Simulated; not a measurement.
# In2Hg2, PBE: a self-consistent calculation at fixed positions

Program: an electronic-structure code (development build), plane waves with its own PAW datasets. The cell is a slab in vacuum. It was generated, and needn't be a real material.

## Input

Lengths are in Å, energies in eV and positions fractional. Keys for the starting density, mixing and convergence are left out.

```yaml
crystal:
  lattice:
    - [3.623617, 0.0, 0.0]
    - [-1.823024, -4.472967, 0.0]
    - [0.0, 0.0, 15.964156]
  atoms:
    - { symbol: In, position: [0.624093, 0.486878, 0.060675] }
    - { symbol: In, position: [0.905904, 0.26254, 0.246381] }
    - { symbol: Hg, position: [0.240643, 0.878319, 0.147995] }
    - { symbol: Hg, position: [0.722939, 0.685614, 0.336447] }
kpoints:
  mp_grid: { grid: [5, 4, 1], shift: [0.0, 0.0, 0.0] }
magnetization:
  spin_polarized: false
scf:
  occupations: { method: fermi_dirac }
  lower_state_search: "off"
hamiltonian:
  pseudopotentials: { kind: paw }
  xc: pbe
basis:
  ecutwfc: 420
```

## Result

- Free energy: -38821.7894 eV per cell, -9705.4473 eV per atom (its zero depends on the PAW datasets)
- Energy extrapolated to zero smearing: -38821.7639 eV per cell
- Valence electrons: 66
- k-points at the start of the run: 11
- Spin: not polarised

Electrons near each atom are the smooth valence density's integral over a sphere (radii in Å: In 1.40, Hg 1.40). The spheres may overlap, only waves up to 11 Å⁻¹ are summed, and the values aren't ionic charges.

| Atom | Electrons |
|---|---|
| In 1 | 11.37 |
| In 2 | 11.42 |
| Hg 3 | 18.65 |
| Hg 4 | 18.54 |

Long-wave Fourier components of the smooth valence density, as its integral over the cell times exp(-iG·r), in electrons:

| h k l | d, Å | Re | Im |
|---|---|---|---|
| 0 0 1 | 15.964 | 13.6 | -49.9 |
| 0 0 2 | 7.982 | -17.2 | -10.1 |
| 0 0 3 | 5.321 | 4.71 | -5.95 |
| 0 1 0 | 4.473 | -5.33 | 15.1 |
| 0 1 1 | 4.307 | 12.1 | -1.34 |
| 0 1 -1 | 4.307 | -10.1 | -2.46 |
| 0 0 4 | 3.991 | -11.6 | -12.7 |
| 0 1 2 | 3.902 | -9.33 | -10.0 |
| 0 1 -2 | 3.902 | -3.02 | 8.40 |
| 0 1 3 | 3.424 | -6.46 | 7.82 |
| 0 1 -3 | 3.424 | -29.9 | 0.17 |
| 1 -1 0 | 3.361 | 4.62 | -13.3 |
| 1 0 0 | 3.356 | -0.49 | 10.2 |
| 1 -1 1 | 3.289 | -14.0 | -11.2 |

This state isn't known to be the ground state.
